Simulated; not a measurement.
# Pd4Sm4Ge2, LDA: a self-consistent calculation at fixed positions

Program: an electronic-structure code (development build), plane waves with its own PAW datasets. The cell is a known structure type with other elements put in, at an estimated volume. It was generated, and needn't be a real material.

## Input

Lengths are in Å, energies in eV and positions fractional. Keys for the starting density, mixing and convergence are left out.

```yaml
crystal:
  lattice:
    - [7.442898, 0.0, 0.0]
    - [0.0, 7.442898, 0.0]
    - [0.0, 0.0, 3.582283]
  atoms:
    - { symbol: Pd, position: [0.3745, 0.8745, 0.0] }
    - { symbol: Pd, position: [0.1255, 0.3745, 0.0] }
    - { symbol: Pd, position: [0.6255, 0.1255, 0.0] }
    - { symbol: Pd, position: [0.8745, 0.6255, 0.0] }
    - { symbol: Sm, position: [0.176, 0.676, 0.5] }
    - { symbol: Sm, position: [0.324, 0.176, 0.5] }
    - { symbol: Sm, position: [0.824, 0.324, 0.5] }
    - { symbol: Sm, position: [0.676, 0.824, 0.5] }
    - { symbol: Ge, position: [0.0, 0.0, 0.0] }
    - { symbol: Ge, position: [0.5, 0.5, 0.0] }
kpoints:
  mp_grid: { grid: [3, 3, 5], shift: [0.0, 0.0, 0.0] }
magnetization:
  spin_polarized: false
scf:
  occupations: { method: fermi_dirac, width: 0.0166 }
  lower_state_search: "off"
hamiltonian:
  pseudopotentials: { kind: paw }
  xc: lda
basis:
  ecutwfc: 420
```

## Result

- Free energy: -67993.0535 eV per cell, -6799.3053 eV per atom (its zero depends on the PAW datasets)
- Energy extrapolated to zero smearing: -67992.9589 eV per cell
- Valence electrons: 164
- k-points at the start of the run: 9
- Spin: not polarised

Electrons near each atom are the smooth valence density's integral over a sphere (radii in Å: Pd 1.40, Sm 1.40, Ge 1.40). The spheres may overlap, only waves up to 11 Å⁻¹ are summed, and the values aren't ionic charges.

| Atom | Electrons |
|---|---|
| Pd 1 | 17.49 |
| Pd 2 | 17.49 |
| Pd 3 | 17.49 |
| Pd 4 | 17.49 |
| Sm 5 | 13.89 |
| Sm 6 | 13.89 |
| Sm 7 | 13.89 |
| Sm 8 | 13.89 |
| Ge 9 | 12.82 |
| Ge 10 | 12.82 |

Long-wave Fourier components of the smooth valence density, as its integral over the cell times exp(-iG·r), in electrons:

| h k l | d, Å | Re | Im |
|---|---|---|---|
| 1 1 0 | 5.263 | -16.7 | 0.00 |
| 1 -1 0 | 5.263 | -16.7 | 0.00 |
| 0 2 0 | 3.721 | -3.64 | 0.00 |
| 2 0 0 | 3.721 | -3.64 | 0.00 |
| 0 0 1 | 3.582 | 33.5 | 0.00 |
| 1 2 0 | 3.329 | 8.31 | 0.00 |
| 1 -2 0 | 3.329 | -8.31 | 0.00 |
| 2 1 0 | 3.329 | -8.31 | 0.00 |
| 2 -1 0 | 3.329 | 8.31 | 0.00 |
| 1 1 1 | 2.961 | 3.17 | 0.00 |
| 1 1 -1 | 2.961 | 3.17 | 0.00 |
| 1 -1 1 | 2.961 | 3.17 | 0.00 |
| 1 -1 -1 | 2.961 | 3.17 | 0.00 |
| 2 2 0 | 2.631 | 28.6 | 0.00 |

This state isn't known to be the ground state.
